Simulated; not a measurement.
# S6P2Rb2, r2SCAN: a self-consistent calculation at fixed positions

Program: an electronic-structure code (development build), plane waves with its own PAW datasets. The cell is a known structure type with other elements put in, at an estimated volume, with no exact symmetry. It was generated, and needn't be a real material.

## Input

Lengths are in Å, energies in eV and positions fractional. Keys for the starting density, mixing and convergence are left out.

```yaml
crystal:
  lattice:
    - [-0.00579592, 7.11692228, 0.01720523]
    - [4.08360439, -3.55053837, 4.62863029]
    - [4.06591962, 3.54386822, -4.61817415]
  atoms:
    - { symbol: S, position: [0.493317, 0.296814, 0.306282] }
    - { symbol: S, position: [0.489851, 0.692874, 0.695785] }
    - { symbol: P, position: [0.335309, 0.331893, 0.661161] }
    - { symbol: P, position: [0.658246, 0.657037, 0.338531] }
    - { symbol: Rb, position: [0.000672, 0.733668, 0.729027] }
    - { symbol: Rb, position: [0.008048, 0.270359, 0.262287] }
    - { symbol: S, position: [0.46412, 0.215899, 0.782516] }
    - { symbol: S, position: [0.97849, 0.221665, 0.770725] }
    - { symbol: S, position: [0.532675, 0.784383, 0.225969] }
    - { symbol: S, position: [0.006445, 0.771816, 0.235194] }
kpoints:
  mp_grid: { grid: [3, 3, 3], shift: [0.0, 0.0, 0.0] }
magnetization:
  spin_polarized: false
scf:
  occupations: { method: fermi_dirac, width: 0.0317 }
  lower_state_search: "off"
hamiltonian:
  pseudopotentials: { kind: paw }
  xc: r2scan
basis:
  ecutwfc: 500
```

## Result

- Free energy: -13516.9932 eV per cell, -1351.6993 eV per atom (its zero depends on the PAW datasets)
- Energy extrapolated to zero smearing: -13516.9932 eV per cell
- Valence electrons: 64
- k-points at the start of the run: 14
- Spin: not polarised

Electrons near each atom are the smooth valence density's integral over a sphere (radii in Å: S 1.32, P 1.39, Rb 1.40). The spheres may overlap, only waves up to 11 Å⁻¹ are summed, and the values aren't ionic charges.

| Atom | Electrons |
|---|---|
| S 1 | 5.41 |
| S 2 | 5.39 |
| P 3 | 5.22 |
| P 4 | 5.30 |
| Rb 5 | 7.46 |
| Rb 6 | 7.46 |
| S 7 | 5.35 |
| S 8 | 5.40 |
| S 9 | 5.36 |
| S 10 | 5.46 |

Long-wave Fourier components of the smooth valence density, as the integral over the cell of the density times exp(-iG·r), in electrons:

| h k l | d, Å | Re | Im |
|---|---|---|---|
| 0 1 0 | 6.127 | -5.00 | -0.17 |
| 0 0 1 | 6.111 | -5.91 | -0.08 |
| 1 0 0 | 5.657 | 0.85 | -0.58 |
| 1 -1 1 | 5.630 | 0.75 | -0.13 |
| 1 -1 0 | 5.365 | 9.29 | 0.04 |
| 1 0 1 | 5.356 | 9.08 | 0.30 |
| 0 1 -1 | 4.632 | 1.76 | -0.79 |
| 0 1 1 | 4.075 | 3.76 | -0.32 |
| 2 -1 1 | 3.558 | 6.99 | -0.05 |
| 1 1 0 | 3.513 | -2.33 | 0.22 |
| 1 0 -1 | 3.509 | -1.82 | 0.12 |
| 1 -2 1 | 3.503 | -0.73 | 0.02 |
| 1 -1 2 | 3.494 | -0.29 | -0.05 |
| 1 1 1 | 3.307 | -6.25 | 0.76 |

This state isn't known to be the ground state.
